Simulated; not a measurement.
# LaCuGa3, r2SCAN: a self-consistent calculation at fixed positions

Program: an electronic-structure code (development build), plane waves with its own PAW datasets. The cell is a known structure type with other elements put in, then strained and with its atoms displaced. It was generated, and needn't be a real material.

## Input

Lengths are in Å, energies in eV and positions fractional. Keys for the starting density, mixing and convergence are left out.

```yaml
crystal:
  lattice:
    - [-0.045907, 4.158518, -0.054103]
    - [4.184061, -0.045907, -0.0193]
    - [2.092783, 2.122759, -5.051323]
  atoms:
    - { symbol: La, position: [0.12299, 0.152784, 0.71789] }
    - { symbol: Cu, position: [0.513676, 0.55489, 0.93755] }
    - { symbol: Ga, position: [0.88589, 0.369451, 0.216298] }
    - { symbol: Ga, position: [0.389237, 0.858524, 0.245229] }
    - { symbol: Ga, position: [0.753194, 0.711803, 0.513465] }
kpoints:
  mp_grid: { grid: [5, 5, 4], shift: [0.5, 0.0, 0.5] }
magnetization:
  spin_polarized: false
scf:
  occupations: { method: fermi_dirac }
  lower_state_search: "off"
hamiltonian:
  pseudopotentials: { kind: paw }
  xc: r2scan
basis:
  ecutwfc: 500
```

## Result

- Free energy: -24268.9472 eV per cell, -4853.7894 eV per atom (its zero depends on the PAW datasets)
- Energy extrapolated to zero smearing: -24268.9207 eV per cell
- Valence electrons: 69
- k-points at the start of the run: 50
- Spin: not polarised

Electrons near each atom are the smooth valence density's integral over a sphere (radii in Å: La 1.40, Cu 1.40, Ga 1.40). The spheres may overlap, only waves up to 11 Å⁻¹ are summed, and the values aren't ionic charges.

| Atom | Electrons |
|---|---|
| La 1 | 8.33 |
| Cu 2 | 18.97 |
| Ga 3 | 12.26 |
| Ga 4 | 12.29 |
| Ga 5 | 12.67 |

Long-wave Fourier components of the smooth valence density, as its integral over the cell times exp(-iG·r), in electrons:

| h k l | d, Å | Re | Im |
|---|---|---|---|
| 0 0 1 | 5.013 | 5.89 | -7.37 |
| 1 0 1 | 3.876 | -11.9 | -8.74 |
| 0 1 1 | 3.874 | -11.2 | -7.75 |
| 0 1 0 | 3.847 | -14.9 | 11.2 |
| 1 0 0 | 3.804 | -11.9 | 7.85 |
| 1 -1 0 | 2.982 | 8.67 | 4.81 |
| 1 1 1 | 2.916 | 9.15 | -1.19 |
| 1 0 2 | 2.639 | -9.10 | -1.28 |
| 0 1 2 | 2.624 | -17.7 | 5.33 |
| 0 1 -1 | 2.599 | -11.6 | -1.40 |
| 1 -1 1 | 2.576 | 2.23 | 30.2 |
| 1 0 -1 | 2.572 | -12.7 | -2.97 |
| 1 -1 -1 | 2.549 | 0.69 | -19.1 |
| 1 1 2 | 2.549 | -0.14 | 22.9 |

This state isn't known to be the ground state.
